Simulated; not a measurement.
# Ru4La2, PBE: a self-consistent calculation at fixed positions

Program: an electronic-structure code (development build), plane waves with its own PAW datasets. The cell is a known structure type with other elements put in, then strained and with its atoms displaced. It was generated, and needn't be a real material.

## Input

Lengths are in Å, energies in eV and positions fractional. Keys for the starting density, mixing and convergence are left out.

```yaml
crystal:
  lattice:
    - [0.021099, 3.803991, 3.829798]
    - [3.832031, -0.007603, 3.8585]
    - [3.796636, 3.797299, 0.027792]
  atoms:
    - { symbol: Ru, position: [0.604988, 0.633625, 0.617456] }
    - { symbol: Ru, position: [0.135675, 0.624914, 0.613024] }
    - { symbol: Ru, position: [0.631346, 0.610186, 0.130641] }
    - { symbol: Ru, position: [0.605421, 0.140482, 0.621632] }
    - { symbol: La, position: [0.011396, 0.985477, 0.01652] }
    - { symbol: La, position: [0.233317, 0.23697, 0.259238] }
kpoints:
  mp_grid: { grid: [4, 4, 4], shift: [0.5, 0.0, 0.5] }
magnetization:
  spin_polarized: false
scf:
  occupations: { method: cold, width: 0.0542 }
  lower_state_search: "off"
hamiltonian:
  pseudopotentials: { kind: paw }
  xc: pbe
basis:
  ecutwfc: 420
```

## Result

- Free energy: -36015.1683 eV per cell, -6002.5281 eV per atom (its zero depends on the PAW datasets)
- Energy extrapolated to zero smearing: -36015.1699 eV per cell
- Valence electrons: 86
- k-points at the start of the run: 32
- Spin: not polarised

Electrons near each atom are the smooth valence density's integral over a sphere (radii in Å: Ru 1.40, La 1.40). The spheres may overlap, only waves up to 11 Å⁻¹ are summed, and the values aren't ionic charges.

| Atom | Electrons |
|---|---|
| Ru 1 | 15.25 |
| Ru 2 | 15.29 |
| Ru 3 | 15.27 |
| Ru 4 | 15.26 |
| La 5 | 8.44 |
| La 6 | 8.45 |

Long-wave Fourier components of the smooth valence density, as its integral over the cell times exp(-iG·r), in electrons:

| h k l | d, Å | Re | Im |
|---|---|---|---|
| 0 1 0 | 4.430 | -11.7 | 10.5 |
| 1 1 1 | 4.418 | -12.4 | -11.3 |
| 1 0 0 | 4.386 | -12.7 | 8.03 |
| 0 0 1 | 4.376 | -13.0 | 8.73 |
| 1 1 0 | 3.830 | 2.03 | -0.95 |
| 1 0 1 | 3.804 | 4.36 | -1.02 |
| 0 1 1 | 3.804 | 1.02 | -0.23 |
| 1 2 1 | 2.719 | 6.40 | 1.64 |
| 0 1 -1 | 2.699 | 6.39 | -0.52 |
| 2 1 1 | 2.699 | 6.43 | -0.08 |
| 1 -1 0 | 2.695 | 6.36 | -1.37 |
| 1 1 2 | 2.685 | 6.36 | -0.35 |
| 1 0 -1 | 2.679 | 6.26 | 3.45 |
| 1 2 0 | 2.317 | 11.1 | 13.4 |

This state isn't known to be the ground state.
